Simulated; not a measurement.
# Ta, a composed functional: a self-consistent calculation at fixed positions

Program: an electronic-structure code (development build), plane waves with its own PAW datasets. The system is an isolated atom, molecule or cluster in a periodic box.

## Input

Lengths are in Å, energies in eV and positions fractional. Keys for the starting density, mixing and convergence are left out.

```yaml
crystal:
  lattice:
    - [8.768734, 0.0, 0.0]
    - [0.0, 8.768734, 0.0]
    - [0.0, 0.0, 8.768734]
  atoms:
    - { symbol: Ta, position: [0.5, 0.5, 0.5], spin: 3.0 }
kpoints:
  mp_grid: { grid: [1, 1, 1], shift: [0.0, 0.0, 0.0] }
magnetization:
  spin_polarized: true
scf:
  occupations: { method: fermi_dirac }
hamiltonian:
  pseudopotentials: { kind: paw }
  xc: { exchange: rpbe, correlation: pbe }
basis:
  ecutwfc: 420
```

## Result

- Free energy: -9937.3606 eV per cell, -9937.3606 eV per atom (its zero depends on the PAW datasets)
- Energy extrapolated to zero smearing: -9937.3280 eV per cell
- Valence electrons: 13
- k-points at the start of the run: 1 (the crystal's symmetry wasn't imposed)
- Spin: collinear
- Total spin moment of the cell: about 3.0 μB

Electrons near each atom are the smooth valence density's integral over a sphere (radii in Å: Ta 1.40). The spheres may overlap, only waves up to 11 Å⁻¹ are summed, and the values aren't ionic charges. The spin moments are the program's own, from other spheres that don't overlap.

| Atom | Electrons | Spin moment, μB |
|---|---|---|
| Ta 1 | 10.72 | 3.01 |

Long-wave Fourier components of the smooth valence density, as its integral over the cell times exp(-iG·r), in electrons:

| h k l | d, Å | Re | Im |
|---|---|---|---|
| 0 0 1 | 8.769 | -11.7 | 0.00 |
| 0 1 0 | 8.769 | -11.7 | 0.00 |
| 1 0 0 | 8.769 | -11.7 | 0.00 |
| 0 1 1 | 6.200 | 10.7 | 0.00 |
| 0 1 -1 | 6.200 | 10.7 | 0.00 |
| 1 0 1 | 6.200 | 10.7 | 0.00 |
| 1 0 -1 | 6.200 | 10.7 | 0.00 |
| 1 1 0 | 6.200 | 10.7 | 0.00 |
| 1 -1 0 | 6.200 | 10.7 | 0.00 |
| 1 1 1 | 5.063 | -9.79 | 0.00 |
| 1 1 -1 | 5.063 | -9.75 | 0.00 |
| 1 -1 1 | 5.063 | -9.75 | 0.00 |
| 1 -1 -1 | 5.063 | -9.75 | 0.00 |
| 0 0 2 | 4.384 | 9.04 | 0.00 |

This state isn't known to be the ground state.
